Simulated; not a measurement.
# Pt4Hg2Br4, a composed functional: a self-consistent calculation at fixed positions

Program: an electronic-structure code (development build), plane waves with its own PAW datasets. The cell is a known structure type with other elements put in, at an estimated volume, with no exact symmetry. It was generated, and needn't be a real material.

## Input

Lengths are in Å, energies in eV and positions fractional. Keys for the starting density, mixing and convergence are left out.

```yaml
crystal:
  lattice:
    - [4.18022836, 0.01301987, -0.02546795]
    - [0.025802, 8.19260377, -0.01020805]
    - [-2.04452757, -0.01426478, 6.43504611]
  atoms:
    - { symbol: Pt, position: [0.568891, 0.142051, 0.361356] }
    - { symbol: Pt, position: [0.337991, 0.642865, 0.061928] }
    - { symbol: Pt, position: [0.384603, 0.851621, 0.571341] }
    - { symbol: Pt, position: [0.592584, 0.339015, 0.899796] }
    - { symbol: Hg, position: [0.970521, 0.970642, 0.002221] }
    - { symbol: Hg, position: [0.997776, 0.490709, 0.515576] }
    - { symbol: Br, position: [0.204924, 0.396385, 0.258651] }
    - { symbol: Br, position: [0.805743, 0.835702, 0.271643] }
    - { symbol: Br, position: [0.85313, 0.628233, 0.817268] }
    - { symbol: Br, position: [0.180346, 0.126395, 0.75615] }
kpoints:
  mp_grid: { grid: [5, 3, 3], shift: [0.5, 0.0, 0.5] }
magnetization:
  spin_polarized: false
scf:
  occupations: { method: fermi_dirac }
  lower_state_search: "off"
hamiltonian:
  pseudopotentials: { kind: paw }
  xc: { exchange: b88, correlation: pbe }
basis:
  ecutwfc: 420
```

## Result

- Free energy: -89135.6858 eV per cell, -8913.5686 eV per atom (its zero depends on the PAW datasets)
- Energy extrapolated to zero smearing: -89135.6135 eV per cell
- Valence electrons: 140
- k-points at the start of the run: 23
- Spin: not polarised

Electrons near each atom are the smooth valence density's integral over a sphere (radii in Å: Pt 1.40, Hg 1.40, Br 1.40). The spheres may overlap, only waves up to 11 Å⁻¹ are summed, and the values aren't ionic charges.

| Atom | Electrons |
|---|---|
| Pt 1 | 16.73 |
| Pt 2 | 17.16 |
| Pt 3 | 16.74 |
| Pt 4 | 16.81 |
| Hg 5 | 18.65 |
| Hg 6 | 18.69 |
| Br 7 | 6.32 |
| Br 8 | 6.22 |
| Br 9 | 6.46 |
| Br 10 | 6.17 |

Long-wave Fourier components of the smooth valence density, as its integral over the cell times exp(-iG·r), in electrons:

| h k l | d, Å | Re | Im |
|---|---|---|---|
| 0 1 0 | 8.193 | -0.75 | 3.18 |
| 0 0 1 | 6.423 | 4.55 | -0.87 |
| 0 1 -1 | 5.060 | 2.94 | 6.70 |
| 0 1 1 | 5.048 | 1.78 | -2.36 |
| 0 2 0 | 4.096 | 12.3 | 5.33 |
| 1 0 0 | 3.976 | -3.91 | -5.01 |
| 1 0 -1 | 3.974 | 1.86 | -0.49 |
| 1 1 -1 | 3.585 | 26.8 | 10.5 |
| 1 1 0 | 3.584 | 11.0 | 11.7 |
| 1 -1 0 | 3.570 | -19.2 | -3.80 |
| 1 -1 -1 | 3.566 | 27.3 | -2.62 |
| 0 2 -1 | 3.457 | 9.78 | -3.76 |
| 0 2 1 | 3.450 | -15.0 | -3.72 |
| 0 0 2 | 3.211 | 31.8 | 6.03 |

This state isn't known to be the ground state.
